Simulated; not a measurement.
# S8Cs2Ge4Cu2, r2SCAN: a self-consistent calculation at fixed positions

Program: an electronic-structure code (development build), plane waves with its own PAW datasets. The cell is a known structure type with other elements put in, at an estimated volume. It was generated, and needn't be a real material.

## Input

Lengths are in Å, energies in eV and positions fractional. Keys for the starting density, mixing and convergence are left out.

```yaml
crystal:
  lattice:
    - [3.83836, 0.0, 0.0]
    - [1.91918, -6.696633, 0.0]
    - [0.0, 0.0, -13.728757]
  atoms:
    - { symbol: S, position: [0.2542, 0.4916, 0.6383] }
    - { symbol: S, position: [0.7458, 0.5084, 0.1383] }
    - { symbol: Cs, position: [0.1073, 0.7854, 0.0] }
    - { symbol: Cs, position: [0.8927, 0.2146, 0.5] }
    - { symbol: S, position: [0.0059, 0.9882, 0.7649] }
    - { symbol: S, position: [0.9941, 0.0118, 0.2649] }
    - { symbol: S, position: [0.2576, 0.4848, 0.3566] }
    - { symbol: S, position: [0.7424, 0.5152, 0.8566] }
    - { symbol: Ge, position: [0.37843, 0.24314, 0.81339] }
    - { symbol: Ge, position: [0.62157, 0.75686, 0.31339] }
    - { symbol: Ge, position: [0.64671, 0.70658, 0.70381] }
    - { symbol: Ge, position: [0.35329, 0.29342, 0.20381] }
    - { symbol: S, position: [0.4147, 0.1706, 0.9883] }
    - { symbol: S, position: [0.5853, 0.8294, 0.4883] }
    - { symbol: Cu, position: [0.1556, 0.6888, 0.5101] }
    - { symbol: Cu, position: [0.8444, 0.3112, 0.0101] }
kpoints:
  mp_grid: { grid: [5, 3, 2], shift: [0.0, 0.5, 0.0] }
magnetization:
  spin_polarized: false
scf:
  occupations: { method: fermi_dirac }
  lower_state_search: "off"
hamiltonian:
  pseudopotentials: { kind: paw }
  xc: r2scan
basis:
  ecutwfc: 500
```

## Result

- Free energy: -49098.6809 eV per cell, -3068.6676 eV per atom (its zero depends on the PAW datasets)
- Energy extrapolated to zero smearing: -49098.5604 eV per cell
- Valence electrons: 160
- k-points at the start of the run: 16
- Spin: not polarised

Electrons near each atom are the smooth valence density's integral over a sphere (radii in Å: S 1.32, Cs 1.40, Ge 1.40, Cu 1.40). The spheres may overlap, only waves up to 11 Å⁻¹ are summed, and the values aren't ionic charges.

| Atom | Electrons |
|---|---|
| S 1 | 5.39 |
| S 2 | 5.39 |
| Cs 3 | 6.76 |
| Cs 4 | 6.76 |
| S 5 | 5.16 |
| S 6 | 5.16 |
| S 7 | 5.31 |
| S 8 | 5.31 |
| Ge 9 | 12.55 |
| Ge 10 | 12.55 |
| Ge 11 | 12.62 |
| Ge 12 | 12.62 |
| S 13 | 5.56 |
| S 14 | 5.56 |
| Cu 15 | 19.03 |
| Cu 16 | 19.03 |

Long-wave Fourier components of the smooth valence density, as its integral over the cell times exp(-iG·r), in electrons:

| h k l | d, Å | Re | Im |
|---|---|---|---|
| 0 0 2 | 6.864 | 6.51 | 3.01 |
| 0 1 0 | 6.697 | -21.3 | 0.00 |
| 0 1 1 | 6.019 | -2.56 | -43.7 |
| 0 1 -1 | 6.019 | 2.56 | -43.7 |
| 0 1 2 | 4.793 | -6.56 | 8.11 |
| 0 1 -2 | 4.793 | -6.56 | -8.11 |
| 0 1 3 | 3.778 | 1.61 | 7.93 |
| 0 1 -3 | 3.778 | -1.61 | 7.93 |
| 1 0 0 | 3.690 | -3.32 | 0.00 |
| 1 1 0 | 3.690 | -3.32 | 0.00 |
| 1 0 1 | 3.563 | -0.61 | 15.4 |
| 1 0 -1 | 3.563 | 0.61 | 15.4 |
| 1 1 1 | 3.563 | 0.61 | -15.4 |
| 1 1 -1 | 3.563 | -0.61 | -15.4 |

This state isn't known to be the ground state.
